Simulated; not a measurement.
# V2F6, r2SCAN +U: a self-consistent calculation at fixed positions

Program: an electronic-structure code (development build), plane waves with its own PAW datasets. The cell is a known structure type with other elements put in, at an estimated volume. It was generated, and needn't be a real material.

## Input

Lengths are in Å, energies in eV and positions fractional. Keys for the starting density, mixing and convergence are left out.

```yaml
crystal:
  lattice:
    - [0.0, 3.81918234, 3.81918234]
    - [3.81918234, 0.0, 3.81918234]
    - [3.81918234, 3.81918234, 0.0]
  atoms:
    - { symbol: V, position: [0.0, 0.0, 0.0], spin: 2.0 }
    - { symbol: V, position: [0.5, 0.5, 0.5], spin: 2.0 }
    - { symbol: F, position: [0.724, 0.276, 0.276], spin: 0.0 }
    - { symbol: F, position: [0.276, 0.724, 0.276], spin: 0.0 }
    - { symbol: F, position: [0.276, 0.724, 0.724], spin: 0.0 }
    - { symbol: F, position: [0.724, 0.276, 0.724], spin: 0.0 }
    - { symbol: F, position: [0.276, 0.276, 0.724], spin: 0.0 }
    - { symbol: F, position: [0.724, 0.724, 0.276], spin: 0.0 }
  symmetry: { detect: false, time_reversal: true }
kpoints:
  mp_grid: { grid: [4, 4, 4], shift: [0.0, 0.0, 0.0] }
magnetization:
  spin_polarized: true
scf:
  occupations: { method: fermi_dirac, width: 0.0172 }
  lower_state_search: "off"
hamiltonian:
  pseudopotentials: { kind: paw }
  xc: r2scan
  hubbard: { projectors: atomic, sites: [{ species: V, l: d, u_eff: 3.93 }] }
basis:
  ecutwfc: 500
```

## Result

- Free energy: -10692.9026 eV per cell, -1336.6128 eV per atom (its zero depends on the PAW datasets)
- Energy extrapolated to zero smearing: -10692.9026 eV per cell
- Valence electrons: 68
- k-points at the start of the run: 36
- Spin: collinear
- Total spin moment of the cell: about 2.0 μB

Electrons near each atom are the smooth valence density's integral over a sphere (radii in Å: V 1.40, F 0.96). The spheres may overlap, only waves up to 11 Å⁻¹ are summed, and the values aren't ionic charges. The spin moments are the program's own, from other spheres that don't overlap.

| Atom | Electrons | Spin moment, μB |
|---|---|---|
| V 1 | 11.95 | 2.32 |
| V 2 | 16.31 | -0.70 |
| F 3 | 6.86 | 0.00 |
| F 4 | 6.86 | 0.00 |
| F 5 | 6.86 | 0.00 |
| F 6 | 6.86 | 0.00 |
| F 7 | 6.87 | -0.02 |
| F 8 | 6.87 | -0.02 |

Long-wave Fourier components of the smooth valence density, as the integral over the cell of the density times exp(-iG·r), in electrons:

| h k l | d, Å | Re | Im |
|---|---|---|---|
| 0 1 0 | 4.410 | -6.01 | 0.00 |
| 1 0 0 | 4.410 | -6.01 | 0.00 |
| 0 0 1 | 4.410 | -5.99 | 0.00 |
| 1 1 1 | 4.410 | -5.99 | 0.00 |
| 1 1 0 | 3.819 | 31.5 | 0.00 |
| 0 1 1 | 3.819 | 31.6 | 0.00 |
| 1 0 1 | 3.819 | 31.6 | 0.00 |
| 1 -1 0 | 2.701 | 6.07 | 0.00 |
| 0 1 -1 | 2.701 | 5.94 | 0.00 |
| 1 0 -1 | 2.701 | 5.94 | 0.00 |
| 1 2 1 | 2.701 | 5.94 | 0.00 |
| 2 1 1 | 2.701 | 5.94 | 0.00 |
| 1 1 2 | 2.701 | 5.88 | 0.00 |
| 0 2 1 | 2.303 | 1.52 | 0.00 |

This state isn't known to be the ground state.
